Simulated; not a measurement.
# Lu2Tl6, r2SCAN: a self-consistent calculation at fixed positions

Program: an electronic-structure code (development build), plane waves with its own PAW datasets. The cell is strained, with displaced atoms. It was generated, and needn't be a real material.

## Input

Lengths are in Å, energies in eV and positions fractional. Keys for the starting density, mixing and convergence are left out.

```yaml
crystal:
  lattice:
    - [4.602398, -0.108802, -4.823869]
    - [0.008633, 4.504886, 0.117435]
    - [4.696116, 0.126068, 4.917587]
  atoms:
    - { symbol: Lu, position: [0.967873, 0.966724, 0.02364] }
    - { symbol: Lu, position: [0.520223, 0.978197, 0.528382] }
    - { symbol: Tl, position: [0.247877, 0.509682, 0.744197] }
    - { symbol: Tl, position: [0.792465, 0.508823, 0.266069] }
    - { symbol: Tl, position: [0.997028, 0.004946, 0.504504] }
    - { symbol: Tl, position: [0.511399, 0.954093, 0.001362] }
    - { symbol: Tl, position: [0.24277, 0.475183, 0.246664] }
    - { symbol: Tl, position: [0.712129, 0.52259, 0.77707] }
kpoints:
  mp_grid: { grid: [3, 4, 3], shift: [0.0, 0.0, 0.0] }
magnetization:
  spin_polarized: false
scf:
  occupations: { method: fermi_dirac, width: 0.0234 }
  lower_state_search: "off"
hamiltonian:
  pseudopotentials: { kind: paw }
  xc: r2scan
basis:
  ecutwfc: 500
```

## Result

- Free energy: -98239.2223 eV per cell, -12279.9028 eV per atom (its zero depends on the PAW datasets)
- Energy extrapolated to zero smearing: -98239.2195 eV per cell
- Valence electrons: 128
- k-points at the start of the run: 19
- Spin: not polarised

Electrons near each atom are the smooth valence density's integral over a sphere (radii in Å: Lu 1.40, Tl 1.40). The spheres may overlap, only waves up to 11 Å⁻¹ are summed, and the values aren't ionic charges.

| Atom | Electrons |
|---|---|
| Lu 1 | 22.81 |
| Lu 2 | 22.77 |
| Tl 3 | 11.37 |
| Tl 4 | 11.45 |
| Tl 5 | 11.39 |
| Tl 6 | 11.40 |
| Tl 7 | 11.37 |
| Tl 8 | 11.47 |

Long-wave Fourier components of the smooth valence density, as its integral over the cell times exp(-iG·r), in electrons:

| h k l | d, Å | Re | Im |
|---|---|---|---|
| 0 0 1 | 6.789 | 0.71 | 0.78 |
| 1 0 0 | 6.657 | 0.73 | 7.76 |
| 1 0 -1 | 4.865 | 20.2 | 14.6 |
| 1 0 1 | 4.649 | 20.5 | -8.59 |
| 0 1 0 | 4.501 | 21.1 | 10.5 |
| 0 1 1 | 3.817 | -3.35 | 5.04 |
| 1 -1 0 | 3.785 | 2.92 | 9.05 |
| 0 1 -1 | 3.689 | 1.47 | 3.29 |
| 1 1 0 | 3.674 | -4.52 | 5.82 |
| 0 0 2 | 3.394 | 19.5 | -9.13 |
| 1 -1 -1 | 3.390 | 22.3 | -0.51 |
| 2 0 0 | 3.329 | 20.5 | 1.27 |
| 1 1 1 | 3.238 | 20.3 | 4.65 |
| 1 -1 1 | 3.229 | 19.3 | -5.56 |

This state isn't known to be the ground state.
